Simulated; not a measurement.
# H2Pd2, a composed functional: a self-consistent calculation at fixed positions

Program: an electronic-structure code (development build), plane waves with its own PAW datasets. The cell is a slab in vacuum. It was generated, and needn't be a real material.

## Input

Lengths are in Å, energies in eV and positions fractional. Keys for the starting density, mixing and convergence are left out.

```yaml
crystal:
  lattice:
    - [2.912872, 0.0, 0.0]
    - [1.4548, -2.519483, 0.0]
    - [0.0, 0.0, 17.421623]
  atoms:
    - { symbol: H, position: [0.0871, 0.06109, 0.036635] }
    - { symbol: H, position: [0.414066, 0.411602, 0.167976] }
    - { symbol: Pd, position: [0.75785, 0.718404, 0.102227] }
    - { symbol: Pd, position: [0.062458, 0.09931, 0.241504] }
kpoints:
  mp_grid: { grid: [7, 7, 1], shift: [0.5, 0.5, 0.0] }
magnetization:
  spin_polarized: false
scf:
  occupations: { method: fermi_dirac, width: 0.1227 }
hamiltonian:
  pseudopotentials: { kind: paw }
  xc: { exchange: r2scan, correlation: pbesol }
basis:
  ecutwfc: 500
```

## Result

- Free energy: -14019.1646 eV per cell, -3504.7912 eV per atom (its zero depends on the PAW datasets)
- Energy extrapolated to zero smearing: -14019.1299 eV per cell
- Valence electrons: 38
- k-points at the start of the run: 25
- Spin: not polarised

Electrons near each atom are the smooth valence density's integral over a sphere (radii in Å: H 0.66, Pd 1.40). The spheres may overlap, only waves up to 11 Å⁻¹ are summed, and the values aren't ionic charges.

| Atom | Electrons |
|---|---|
| H 1 | 0.56 |
| H 2 | 0.61 |
| Pd 3 | 17.27 |
| Pd 4 | 17.17 |

Long-wave Fourier components of the smooth valence density, as the integral over the cell of the density times exp(-iG·r), in electrons:

| h k l | d, Å | Re | Im |
|---|---|---|---|
| 0 0 1 | 17.422 | 16.6 | -29.4 |
| 0 0 2 | 8.711 | -11.7 | -19.3 |
| 0 0 3 | 5.807 | -8.26 | 0.29 |
| 0 0 4 | 4.355 | 2.15 | -4.66 |
| 0 0 5 | 3.484 | -8.75 | -11.7 |
| 0 0 6 | 2.904 | -18.7 | 3.13 |
| 1 0 0 | 2.522 | 9.71 | 5.57 |
| 1 1 0 | 2.521 | -4.02 | -9.91 |
| 0 1 0 | 2.519 | 6.16 | 3.43 |
| 1 0 1 | 2.497 | 2.93 | -1.87 |
| 1 0 -1 | 2.497 | -0.73 | 16.4 |
| 1 1 1 | 2.495 | -16.0 | -1.45 |
| 1 1 -1 | 2.495 | 1.88 | -2.17 |
| 0 1 1 | 2.494 | -1.13 | 0.51 |

This state isn't known to be the ground state.
